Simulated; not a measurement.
# Ba2CaOsO6, a composed functional: a self-consistent calculation at fixed positions

Program: an electronic-structure code (development build), plane waves with its own PAW datasets. The cell is strained, with displaced atoms. It was generated, and needn't be a real material.

## Input

Lengths are in Å, energies in eV and positions fractional. Keys for the starting density, mixing and convergence are left out.

```yaml
crystal:
  lattice:
    - [-0.117751, 4.303195, 4.463162]
    - [4.138776, 0.024935, 4.320476]
    - [4.193103, 4.214836, -0.029392]
  atoms:
    - { symbol: Ba, position: [0.250084, 0.272541, 0.227267] }
    - { symbol: Ba, position: [0.755224, 0.758866, 0.751717] }
    - { symbol: Ca, position: [0.495246, 0.503731, 0.4959] }
    - { symbol: Os, position: [0.005156, 0.990796, 0.018497] }
    - { symbol: O, position: [0.787319, 0.244794, 0.204254] }
    - { symbol: O, position: [0.249696, 0.766656, 0.201715] }
    - { symbol: O, position: [0.224233, 0.772785, 0.773726] }
    - { symbol: O, position: [0.761218, 0.210947, 0.772506] }
    - { symbol: O, position: [0.227372, 0.264945, 0.754514] }
    - { symbol: O, position: [0.757918, 0.756, 0.240961] }
kpoints:
  mp_grid: { grid: [4, 4, 4], shift: [0.5, 0.0, 0.0] }
magnetization:
  spin_polarized: false
scf:
  occupations: { method: methfessel_paxton, width: 0.0459 }
  lower_state_search: "off"
hamiltonian:
  pseudopotentials: { kind: paw }
  xc: { exchange: b88, correlation: lyp }
basis:
  ecutwfc: 420
```

## Result

- Free energy: -28593.0006 eV per cell, -2859.3001 eV per atom (its zero depends on the PAW datasets)
- Energy extrapolated to zero smearing: -28593.0005 eV per cell
- Valence electrons: 82
- k-points at the start of the run: 32
- Spin: not polarised

Electrons near each atom are the smooth valence density's integral over a sphere (radii in Å: Ba 1.40, Ca 1.40, Os 1.40, O 0.95). The spheres may overlap, only waves up to 11 Å⁻¹ are summed, and the values aren't ionic charges.

| Atom | Electrons |
|---|---|
| Ba 1 | 7.33 |
| Ba 2 | 7.34 |
| Ca 3 | 8.75 |
| Os 4 | 15.36 |
| O 5 | 5.71 |
| O 6 | 5.74 |
| O 7 | 5.67 |
| O 8 | 5.62 |
| O 9 | 5.60 |
| O 10 | 5.60 |

Long-wave Fourier components of the smooth valence density, as its integral over the cell times exp(-iG·r), in electrons:

| h k l | d, Å | Re | Im |
|---|---|---|---|
| 1 0 0 | 5.087 | 8.62 | -0.64 |
| 0 0 1 | 4.950 | 10.8 | -1.03 |
| 1 1 1 | 4.905 | 6.35 | -1.13 |
| 0 1 0 | 4.871 | 6.64 | 0.98 |
| 1 1 0 | 4.403 | 17.9 | 1.31 |
| 1 0 1 | 4.245 | 18.5 | -1.33 |
| 0 1 1 | 4.222 | 18.6 | 0.62 |
| 1 0 -1 | 3.109 | 13.6 | -0.27 |
| 2 1 1 | 3.096 | 12.9 | -2.91 |
| 0 1 -1 | 3.017 | 12.6 | -0.18 |
| 1 -1 0 | 3.015 | 12.9 | 1.86 |
| 1 2 1 | 2.989 | 12.1 | 1.78 |
| 1 1 2 | 2.973 | 12.9 | -3.39 |
| 2 1 0 | 2.689 | 3.04 | -0.60 |

This state isn't known to be the ground state.
